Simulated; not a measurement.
# LiO2, RPBE: a self-consistent calculation at fixed positions

Program: an electronic-structure code (development build), plane waves with its own PAW datasets. The system is an isolated atom, molecule or cluster in a periodic box.

## Input

Lengths are in Å, energies in eV and positions fractional. Keys for the starting density, mixing and convergence are left out.

```yaml
crystal:
  lattice:
    - [10.498668, 0.0, 0.0]
    - [0.0, 8.225764, 0.0]
    - [0.0, 0.0, 7.391791]
  atoms:
    - { symbol: Li, position: [0.49833497, 0.512847135, 0.506266299] }
    - { symbol: O, position: [0.340964552, 0.56482172, 0.484276914] }
    - { symbol: O, position: [0.659035448, 0.43517828, 0.515723086] }
kpoints:
  mp_grid: { grid: [1, 1, 1], shift: [0.0, 0.0, 0.0] }
magnetization:
  spin_polarized: true
scf:
  occupations: { method: gaussian, width: 0.0214 }
hamiltonian:
  pseudopotentials: { kind: paw }
  xc: rpbe
basis:
  ecutwfc: 420
```

## Result

- Free energy: -1336.9916 eV per cell, -445.6639 eV per atom (its zero depends on the PAW datasets)
- Energy extrapolated to zero smearing: -1336.9916 eV per cell
- Valence electrons: 15
- k-points at the start of the run: 1
- Spin: collinear
- Total spin moment of the cell: about 3.0 μB

Electrons near each atom are the smooth valence density's integral over a sphere (radii in Å: Li 1.40, O 0.95). The spheres may overlap, only waves up to 11 Å⁻¹ are summed, and the values aren't ionic charges. The spin moments are the program's own, from other spheres that don't overlap.

| Atom | Electrons | Spin moment, μB |
|---|---|---|
| Li 1 | 3.86 | 0.00 |
| O 2 | 5.24 | 1.07 |
| O 3 | 5.21 | 1.15 |

Long-wave Fourier components of the smooth valence density, as its integral over the cell times exp(-iG·r), in electrons:

| h k l | d, Å | Re | Im |
|---|---|---|---|
| 1 0 0 | 10.499 | -8.89 | -0.05 |
| 0 1 0 | 8.226 | -13.3 | 0.19 |
| 0 0 1 | 7.392 | -14.1 | 0.08 |
| 1 1 0 | 6.475 | 11.8 | -0.14 |
| 1 -1 0 | 6.475 | 4.09 | 0.23 |
| 1 0 1 | 6.044 | 7.42 | -0.04 |
| 1 0 -1 | 6.044 | 9.32 | 0.13 |
| 0 1 1 | 5.498 | 13.0 | -0.26 |
| 0 1 -1 | 5.498 | 12.0 | -0.10 |
| 2 0 0 | 5.249 | -2.42 | 0.06 |
| 1 1 1 | 4.871 | -10.6 | 0.22 |
| 1 1 -1 | 4.871 | -11.7 | 0.06 |
| 1 -1 1 | 4.871 | -2.83 | -0.13 |
| 1 -1 -1 | 4.871 | -4.97 | -0.31 |

This state isn't known to be the ground state.
